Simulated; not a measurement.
# ThH2, PBE: a self-consistent calculation at fixed positions

Program: an electronic-structure code (development build), plane waves with its own PAW datasets. The cell is a known structure type with other elements put in, at an estimated volume. It was generated, and needn't be a real material.

## Input

Lengths are in Å, energies in eV and positions fractional. Keys for the starting density, mixing and convergence are left out.

```yaml
crystal:
  lattice:
    - [0.0, 2.783825, 2.783825]
    - [2.783825, 0.0, 2.783825]
    - [2.783825, 2.783825, 0.0]
  atoms:
    - { symbol: Th, position: [0.0, 0.0, 0.0] }
    - { symbol: H, position: [0.25, 0.25, 0.25] }
    - { symbol: H, position: [0.75, 0.75, 0.75] }
kpoints:
  mp_grid: { grid: [6, 6, 6], shift: [0.0, 0.0, 0.0] }
magnetization:
  spin_polarized: false
scf:
  occupations: { method: fermi_dirac }
  lower_state_search: "off"
hamiltonian:
  pseudopotentials: { kind: paw }
  xc: pbe
basis:
  ecutwfc: 420
```

## Result

- Free energy: -13266.8208 eV per cell, -4422.2736 eV per atom (its zero depends on the PAW datasets)
- Energy extrapolated to zero smearing: -13266.7907 eV per cell
- Valence electrons: 14
- k-points at the start of the run: 16
- Spin: not polarised

Electrons near each atom are the smooth valence density's integral over a sphere (radii in Å: Th 1.40, H 0.66). The spheres may overlap, only waves up to 11 Å⁻¹ are summed, and the values aren't ionic charges.

| Atom | Electrons |
|---|---|
| Th 1 | 8.49 |
| H 2 | 0.68 |
| H 3 | 0.68 |

Long-wave Fourier components of the smooth valence density, as its integral over the cell times exp(-iG·r), in electrons:

| h k l | d, Å | Re | Im |
|---|---|---|---|
| 0 0 1 | 3.215 | 4.24 | 0.00 |
| 0 1 0 | 3.215 | 4.24 | 0.00 |
| 1 0 0 | 3.215 | 4.24 | 0.00 |
| 1 1 1 | 3.215 | 4.24 | 0.00 |
| 0 1 1 | 2.784 | 1.93 | 0.00 |
| 1 0 1 | 2.784 | 1.93 | 0.00 |
| 1 1 0 | 2.784 | 1.93 | 0.00 |
| 0 1 -1 | 1.968 | 1.92 | 0.00 |
| 1 0 -1 | 1.968 | 1.92 | 0.00 |
| 1 1 2 | 1.968 | 1.92 | 0.00 |
| 1 2 1 | 1.968 | 1.92 | 0.00 |
| 1 -1 0 | 1.968 | 1.92 | 0.00 |
| 2 1 1 | 1.968 | 1.92 | 0.00 |
| 0 1 2 | 1.679 | 0.21 | 0.00 |

This state isn't known to be the ground state.
